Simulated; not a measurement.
# Pd3Tl3Y3, a composed functional: a self-consistent calculation at fixed positions

Program: an electronic-structure code (development build), plane waves with its own PAW datasets. The cell is strained, with displaced atoms. It was generated, and needn't be a real material.

## Input

Lengths are in Å, energies in eV and positions fractional. Keys for the starting density, mixing and convergence are left out.

```yaml
crystal:
  lattice:
    - [3.733912, 6.431137, -0.033543]
    - [-3.941492, 6.550984, -0.056088]
    - [0.010914, -0.025053, 3.800907]
  atoms:
    - { symbol: Pd, position: [0.003708, 0.990882, 0.495343] }
    - { symbol: Tl, position: [0.244304, 0.760896, 0.987844] }
    - { symbol: Tl, position: [0.756138, 0.00029, 0.015414] }
    - { symbol: Tl, position: [0.996936, 0.250968, 0.007558] }
    - { symbol: Pd, position: [0.324079, 0.342809, 0.984244] }
    - { symbol: Pd, position: [0.677893, 0.668557, 0.999822] }
    - { symbol: "Y", position: [0.591212, 0.410527, 0.505534] }
    - { symbol: "Y", position: [0.421736, 0.998348, 0.507688] }
    - { symbol: "Y", position: [0.004665, 0.585767, 0.491557] }
kpoints:
  mp_grid: { grid: [3, 3, 5], shift: [0.5, 0.0, 0.0] }
magnetization:
  spin_polarized: false
scf:
  occupations: { method: fermi_dirac }
  lower_state_search: "off"
hamiltonian:
  pseudopotentials: { kind: paw }
  xc: { exchange: { rpw86: 0.8, slater: 0.2 }, correlation: lyp }
basis:
  ecutwfc: 420
```

## Result

- Free energy: -66709.6816 eV per cell, -7412.1868 eV per atom (its zero depends on the PAW datasets)
- Energy extrapolated to zero smearing: -66709.5780 eV per cell
- Valence electrons: 126
- k-points at the start of the run: 23
- Spin: not polarised

Electrons near each atom are the smooth valence density's integral over a sphere (radii in Å: Pd 1.40, Tl 1.40, Y 1.40). The spheres may overlap, only waves up to 11 Å⁻¹ are summed, and the values aren't ionic charges.

| Atom | Electrons |
|---|---|
| Pd 1 | 17.65 |
| Tl 2 | 11.58 |
| Tl 3 | 11.60 |
| Tl 4 | 11.55 |
| Pd 5 | 17.42 |
| Pd 6 | 17.42 |
| Y 7 | 8.89 |
| Y 8 | 8.90 |
| Y 9 | 8.95 |

Long-wave Fourier components of the smooth valence density, as its integral over the cell times exp(-iG·r), in electrons:

| h k l | d, Å | Re | Im |
|---|---|---|---|
| 0 1 0 | 6.698 | 4.80 | 1.42 |
| 1 0 0 | 6.515 | 7.29 | 0.29 |
| 1 1 0 | 6.488 | 4.09 | 1.33 |
| 1 -1 0 | 3.836 | 23.5 | 3.72 |
| 1 2 0 | 3.820 | 25.0 | 3.56 |
| 0 0 1 | 3.801 | 19.4 | 0.59 |
| 2 1 0 | 3.718 | 24.9 | -4.71 |
| 0 2 0 | 3.349 | 4.54 | 3.64 |
| 0 1 -1 | 3.322 | -13.8 | 1.19 |
| 1 1 -1 | 3.299 | -13.4 | -0.24 |
| 0 1 1 | 3.289 | -13.1 | -1.58 |
| 1 0 -1 | 3.286 | -13.7 | 2.34 |
| 1 0 1 | 3.280 | -8.89 | -1.72 |
| 1 1 1 | 3.260 | -14.1 | -0.70 |

This state isn't known to be the ground state.
